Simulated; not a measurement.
# LaB5Si, r2SCAN: a self-consistent calculation at fixed positions

Program: an electronic-structure code (development build), plane waves with its own PAW datasets. The cell is a crystal's, with a point defect. It was generated, and needn't be a real material.

## Input

Lengths are in Å, energies in eV and positions fractional. Keys for the starting density, mixing and convergence are left out.

```yaml
crystal:
  lattice:
    - [4.340948, 0.006219, -0.012658]
    - [0.006219, 4.323761, 0.017477]
    - [-0.012658, 0.017477, 4.355511]
  atoms:
    - { symbol: La, position: [0.982621, 0.988848, 0.953291] }
    - { symbol: B, position: [0.203558, 0.467852, 0.446287] }
    - { symbol: B, position: [0.495873, 0.213305, 0.508845] }
    - { symbol: Si, position: [0.830443, 0.543902, 0.489707] }
    - { symbol: B, position: [0.52359, 0.793076, 0.540852] }
    - { symbol: B, position: [0.531928, 0.488538, 0.206752] }
    - { symbol: B, position: [0.515442, 0.472639, 0.832819] }
kpoints:
  mp_grid: { grid: [4, 4, 4], shift: [0.5, 0.5, 0.5] }
magnetization:
  spin_polarized: false
scf:
  occupations: { method: fermi_dirac }
  lower_state_search: "off"
hamiltonian:
  pseudopotentials: { kind: paw }
  xc: r2scan
basis:
  ecutwfc: 500
```

## Result

- Free energy: -7685.4684 eV per cell, -1097.9241 eV per atom (its zero depends on the PAW datasets)
- Energy extrapolated to zero smearing: -7685.4336 eV per cell
- Valence electrons: 30
- k-points at the start of the run: 32
- Spin: not polarised

Electrons near each atom are the smooth valence density's integral over a sphere (radii in Å: La 1.40, B 1.15, Si 1.40). The spheres may overlap, only waves up to 11 Å⁻¹ are summed, and the values aren't ionic charges.

| Atom | Electrons |
|---|---|
| La 1 | 8.21 |
| B 2 | 3.49 |
| B 3 | 3.39 |
| Si 4 | 5.26 |
| B 5 | 3.33 |
| B 6 | 3.59 |
| B 7 | 3.25 |

Long-wave Fourier components of the smooth valence density, as its integral over the cell times exp(-iG·r), in electrons:

| h k l | d, Å | Re | Im |
|---|---|---|---|
| 0 0 1 | 4.355 | -0.63 | 1.50 |
| 1 0 0 | 4.341 | -0.22 | 1.56 |
| 0 1 0 | 4.324 | -0.96 | 0.10 |
| 1 0 -1 | 3.084 | 5.12 | -0.01 |
| 0 1 1 | 3.081 | 4.23 | 2.27 |
| 1 1 0 | 3.068 | 4.34 | 1.18 |
| 1 0 1 | 3.066 | 4.18 | 1.41 |
| 1 -1 0 | 3.059 | 6.01 | -0.32 |
| 0 1 -1 | 3.056 | 4.89 | -1.99 |
| 1 -1 -1 | 2.515 | 3.97 | -1.19 |
| 1 1 1 | 2.510 | 5.21 | 0.69 |
| 1 1 -1 | 2.506 | 5.00 | -0.74 |
| 1 -1 1 | 2.492 | 3.94 | 0.21 |
| 0 0 2 | 2.178 | 2.80 | 1.35 |

This state isn't known to be the ground state.
